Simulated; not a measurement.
# Zn2Li2, PBEsol: a self-consistent calculation at fixed positions

Program: an electronic-structure code (development build), plane waves with its own PAW datasets. The cell matches entry 1539532 of the Crystallography Open Database, at 0.966 times its volume per atom.

## Input

Lengths are in Å, energies in eV and positions fractional. Keys for the starting density, mixing and convergence are left out.

```yaml
crystal:
  lattice:
    - [0.0, 3.07488139, 3.07488139]
    - [3.07488139, 0.0, 3.07488139]
    - [3.07488139, 3.07488139, 0.0]
  atoms:
    - { symbol: Zn, position: [0.5, 0.5, 0.5] }
    - { symbol: Zn, position: [0.75, 0.75, 0.75] }
    - { symbol: Li, position: [0.0, 0.0, 0.0] }
    - { symbol: Li, position: [0.25, 0.25, 0.25] }
kpoints:
  mp_grid: { grid: [5, 5, 5], shift: [0.0, 0.0, 0.0] }
magnetization:
  spin_polarized: true
scf:
  occupations: { method: gaussian, width: 0.0839 }
hamiltonian:
  pseudopotentials: { kind: paw }
  xc: pbesol
basis:
  ecutwfc: 420
```

## Result

- Free energy: -6968.5669 eV per cell, -1742.1417 eV per atom (its zero depends on the PAW datasets)
- Energy extrapolated to zero smearing: -6968.5616 eV per cell
- Valence electrons: 30
- k-points at the start of the run: 10
- Spin: collinear, with every site's spin moment under 0.01 μB

Electrons near each atom are the smooth valence density's integral over a sphere (radii in Å: Zn 1.40, Li 1.40). The spheres may overlap, only waves up to 11 Å⁻¹ are summed, and the values aren't ionic charges.

| Atom | Electrons |
|---|---|
| Zn 1 | 11.27 |
| Zn 2 | 11.27 |
| Li 3 | 2.78 |
| Li 4 | 2.78 |

Long-wave Fourier components of the smooth valence density, as its integral over the cell times exp(-iG·r), in electrons:

| h k l | d, Å | Re | Im |
|---|---|---|---|
| 0 0 1 | 3.551 | -7.15 | 7.15 |
| 0 1 0 | 3.551 | -7.15 | 7.15 |
| 1 0 0 | 3.551 | -7.15 | 7.15 |
| 1 1 1 | 3.551 | -7.15 | -7.15 |
| 0 1 -1 | 2.174 | 16.6 | 0.00 |
| 1 0 -1 | 2.174 | 16.6 | 0.00 |
| 1 1 2 | 2.174 | 16.6 | 0.00 |
| 1 2 1 | 2.174 | 16.6 | 0.00 |
| 1 -1 0 | 2.174 | 16.6 | 0.00 |
| 2 1 1 | 2.174 | 16.6 | 0.00 |
| 0 1 2 | 1.854 | -4.51 | -4.51 |
| 0 2 1 | 1.854 | -4.51 | -4.51 |
| 1 0 2 | 1.854 | -4.51 | -4.51 |
| 1 1 -1 | 1.854 | -4.51 | 4.51 |

This state isn't known to be the ground state.
